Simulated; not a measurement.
# Ca2TiLuCu2Te6, PBE: a self-consistent calculation at fixed positions

Program: an electronic-structure code (development build), plane waves with its own PAW datasets. The cell is a crystal's, with a point defect. It was generated, and needn't be a real material.

## Input

Lengths are in Å, energies in eV and positions fractional. Keys for the starting density, mixing and convergence are left out.

```yaml
crystal:
  lattice:
    - [4.179547, 0.0011, -0.086646]
    - [2.087943, -7.364051, -0.025951]
    - [0.224346, 0.027035, -11.074146]
  atoms:
    - { symbol: Ca, position: [0.755679, 0.49941, 0.776222] }
    - { symbol: Ca, position: [0.203734, 0.497003, 0.246676] }
    - { symbol: Ti, position: [0.987451, 0.020701, 0.007862] }
    - { symbol: Lu, position: [0.005892, 0.001224, 0.49873] }
    - { symbol: Cu, position: [0.464916, 0.072149, 0.746769] }
    - { symbol: Cu, position: [0.526164, 0.938193, 0.250688] }
    - { symbol: Te, position: [0.107316, 0.836955, 0.749555] }
    - { symbol: Te, position: [0.907445, 0.183203, 0.249745] }
    - { symbol: Te, position: [0.345571, 0.275258, 0.93997] }
    - { symbol: Te, position: [0.650186, 0.717541, 0.446436] }
    - { symbol: Te, position: [0.609309, 0.719555, 0.067738] }
    - { symbol: Te, position: [0.377606, 0.298574, 0.552063] }
kpoints:
  mp_grid: { grid: [5, 3, 2], shift: [0.0, 0.0, 0.0] }
magnetization:
  spin_polarized: false
scf:
  occupations: { method: cold, width: 0.0285 }
  lower_state_search: "off"
hamiltonian:
  pseudopotentials: { kind: paw }
  xc: pbe
basis:
  ecutwfc: 420
```

## Result

- Free energy: -76006.0419 eV per cell, -6333.8368 eV per atom (its zero depends on the PAW datasets)
- Energy extrapolated to zero smearing: -76006.0412 eV per cell
- Valence electrons: 191
- k-points at the start of the run: 16
- Spin: not polarised

Electrons near each atom are the smooth valence density's integral over a sphere (radii in Å: Ca 1.40, Ti 1.40, Lu 1.40, Cu 1.40, Te 1.40). The spheres may overlap, only waves up to 11 Å⁻¹ are summed, and the values aren't ionic charges.

| Atom | Electrons |
|---|---|
| Ca 1 | 8.32 |
| Ca 2 | 8.36 |
| Ti 3 | 10.47 |
| Lu 4 | 22.76 |
| Cu 5 | 18.39 |
| Cu 6 | 18.38 |
| Te 7 | 14.20 |
| Te 8 | 14.22 |
| Te 9 | 14.21 |
| Te 10 | 14.20 |
| Te 11 | 14.15 |
| Te 12 | 14.17 |

Long-wave Fourier components of the smooth valence density, as its integral over the cell times exp(-iG·r), in electrons:

| h k l | d, Å | Re | Im |
|---|---|---|---|
| 0 0 1 | 11.067 | -12.2 | -1.70 |
| 0 1 0 | 7.364 | 50.4 | -3.37 |
| 0 1 -1 | 6.145 | -21.0 | -2.10 |
| 0 1 1 | 6.118 | -2.69 | -1.29 |
| 0 0 2 | 5.534 | -5.49 | 0.20 |
| 0 1 -2 | 4.434 | -8.37 | 1.73 |
| 0 1 2 | 4.414 | -3.86 | -2.26 |
| 1 0 0 | 4.019 | -13.1 | -2.44 |
| 1 1 0 | 4.018 | -11.8 | -4.21 |
| 1 0 1 | 3.828 | 8.31 | -2.79 |
| 1 1 1 | 3.824 | -28.5 | -1.68 |
| 1 1 -1 | 3.732 | 6.35 | -6.52 |
| 1 0 -1 | 3.729 | -28.6 | 0.93 |
| 0 0 3 | 3.689 | -17.2 | -1.61 |

This state isn't known to be the ground state.
